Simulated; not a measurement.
# VK3O8C, PBE: a self-consistent calculation at fixed positions

Program: an electronic-structure code (development build), plane waves with its own PAW datasets. The cell matches entry 7121125 of the Crystallography Open Database, at 1.000 times its volume per atom.

## Input

Lengths are in Å, energies in eV and positions fractional. Keys for the starting density, mixing and convergence are left out.

```yaml
crystal:
  lattice:
    - [4.5, 4.6485, 0.0]
    - [4.5, -4.6485, 0.0]
    - [3.0415, 0.0, -4.70324]
  atoms:
    - { symbol: V, position: [0.41528, 0.41528, 0.79619] }
    - { symbol: K, position: [0.0055, 0.0055, 0.7153] }
    - { symbol: K, position: [0.77035, 0.33365, 0.15714] }
    - { symbol: K, position: [0.33365, 0.77035, 0.15714] }
    - { symbol: O, position: [0.3083, 0.3083, 0.1407] }
    - { symbol: O, position: [0.6639, 0.6639, 0.7278] }
    - { symbol: O, position: [0.6616, 0.6616, 0.3377] }
    - { symbol: O, position: [0.9232, 0.9232, 0.304] }
    - { symbol: O, position: [0.4437, 0.1649, 0.7023] }
    - { symbol: O, position: [0.1649, 0.4437, 0.7023] }
    - { symbol: O, position: [0.6468, 0.232, 0.7336] }
    - { symbol: O, position: [0.232, 0.6468, 0.7336] }
    - { symbol: C, position: [0.7554, 0.7554, 0.446] }
kpoints:
  mp_grid: { grid: [3, 3, 4], shift: [0.5, 0.5, 0.5] }
magnetization:
  spin_polarized: false
scf:
  occupations: { method: fermi_dirac, width: 0.0631 }
hamiltonian:
  pseudopotentials: { kind: paw }
  xc: pbe
basis:
  ecutwfc: 420
```

## Result

- Free energy: -12318.2488 eV per cell, -947.5576 eV per atom (its zero depends on the PAW datasets)
- Energy extrapolated to zero smearing: -12318.2488 eV per cell
- Valence electrons: 92
- k-points at the start of the run: 12
- Spin: not polarised

Electrons near each atom are the smooth valence density's integral over a sphere (radii in Å: V 1.40, K 1.40, O 0.95, C 1.06). The spheres may overlap, only waves up to 11 Å⁻¹ are summed, and the values aren't ionic charges.

| Atom | Electrons |
|---|---|
| V 1 | 14.25 |
| K 2 | 7.83 |
| K 3 | 7.85 |
| K 4 | 7.85 |
| O 5 | 5.70 |
| O 6 | 5.92 |
| O 7 | 5.97 |
| O 8 | 5.95 |
| O 9 | 5.70 |
| O 10 | 5.70 |
| O 11 | 5.68 |
| O 12 | 5.68 |
| C 13 | 5.95 |

Long-wave Fourier components of the smooth valence density, as the integral over the cell of the density times exp(-iG·r), in electrons:

| h k l | d, Å | Re | Im |
|---|---|---|---|
| 0 1 0 | 5.864 | -12.8 | -2.58 |
| 1 0 0 | 5.864 | -12.8 | -2.58 |
| 0 1 1 | 4.782 | 6.41 | -16.8 |
| 1 0 1 | 4.782 | 6.41 | -16.8 |
| 0 0 1 | 4.703 | 0.12 | 16.4 |
| 1 -1 0 | 4.649 | 18.1 | 0.00 |
| 1 1 1 | 4.298 | -12.5 | 2.02 |
| 1 1 0 | 3.779 | 11.8 | 12.2 |
| 1 -1 1 | 3.306 | -6.74 | 4.33 |
| 1 -1 -1 | 3.306 | -6.74 | -4.33 |
| 0 2 1 | 3.156 | 7.28 | 21.1 |
| 2 0 1 | 3.156 | 7.28 | 21.1 |
| 0 1 -1 | 3.088 | -13.9 | 0.03 |
| 1 0 -1 | 3.088 | -13.9 | 0.03 |

This state isn't known to be the ground state.
